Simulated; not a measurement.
# C2H4Cl2F2, a composed functional: a self-consistent calculation at fixed positions

Program: an electronic-structure code (development build), plane waves with its own PAW datasets. The cell matches entry 2013049 of the Crystallography Open Database, at 1.022 times its volume per atom.

## Input

Lengths are in Å, energies in eV and positions fractional. Keys for the starting density, mixing and convergence are left out.

```yaml
crystal:
  lattice:
    - [6.817789, 0.0, 0.0]
    - [0.0, 4.17846, 0.0]
    - [-1.580152, 0.0, 4.80466]
  atoms:
    - { symbol: C, position: [0.1916, 0.8602, 0.3506] }
    - { symbol: C, position: [0.8084, 0.3602, 0.6494] }
    - { symbol: H, position: [0.15, 0.6089, 0.292] }
    - { symbol: H, position: [0.85, 0.1089, 0.708] }
    - { symbol: H, position: [0.265, 0.894, 0.572] }
    - { symbol: H, position: [0.735, 0.394, 0.428] }
    - { symbol: Cl, position: [0.3661, 0.9939, 0.1699] }
    - { symbol: Cl, position: [0.6339, 0.4939, 0.8301] }
    - { symbol: F, position: [0.014, 0.0425, 0.2628] }
    - { symbol: F, position: [0.986, 0.5425, 0.7372] }
kpoints:
  mp_grid: { grid: [2, 3, 2], shift: [0, 0, 0] }
magnetization:
  spin_polarized: false
scf:
  occupations: { method: fermi_dirac }
hamiltonian:
  pseudopotentials: { kind: paw }
  xc:
    exchange: pbe
    correlation: pbe
    exx: { coeff: 0.216, omega: 0.112 }
basis:
  ecutwfc: 420
```

## Result

The hybrid ran on the mesh above. Its free energy and density were then corrected to a 3×4×4 mesh, by adding the change that a PBE run showed between the two meshes.

- Free energy: -4342.5945 eV per cell, -434.2594 eV per atom (its zero depends on the PAW datasets)
- Valence electrons: 40
- k-points at the start of the run: 8
- Spin: not polarised

Electrons near each atom are the smooth valence density's integral over a sphere (radii in Å: C 1.06, H 0.66, Cl 1.28, F 0.96). The spheres may overlap, only waves up to 11 Å⁻¹ are summed, and the values aren't ionic charges.

| Atom | Electrons |
|---|---|
| C 1 | 4.67 |
| C 2 | 4.67 |
| H 3 | 0.86 |
| H 4 | 0.86 |
| H 5 | 0.89 |
| H 6 | 0.89 |
| Cl 7 | 6.34 |
| Cl 8 | 6.34 |
| F 9 | 6.84 |
| F 10 | 6.84 |

Long-wave Fourier components of the smooth valence density, as its integral over the cell times exp(-iG·r), in electrons:

| h k l | d, Å | Re | Im |
|---|---|---|---|
| 1 0 0 | 6.476 | 8.52 | 0.00 |
| 0 0 1 | 4.805 | -1.43 | 0.00 |
| 1 0 -1 | 4.609 | 7.29 | 0.00 |
| 1 1 0 | 3.511 | 5.27 | -10.3 |
| 1 -1 0 | 3.511 | -5.27 | -10.3 |
| 1 0 1 | 3.386 | -14.9 | 0.00 |
| 2 0 0 | 3.238 | 4.85 | 0.00 |
| 2 0 -1 | 3.186 | 1.01 | 0.00 |
| 0 1 1 | 3.153 | 0.69 | -18.0 |
| 0 1 -1 | 3.153 | -0.69 | 18.0 |
| 1 1 -1 | 3.096 | -1.25 | 6.31 |
| 1 -1 -1 | 3.096 | 1.25 | 6.31 |
| 1 1 1 | 2.631 | -3.90 | -6.47 |
| 1 -1 1 | 2.631 | 3.90 | -6.47 |

This state isn't known to be the ground state.
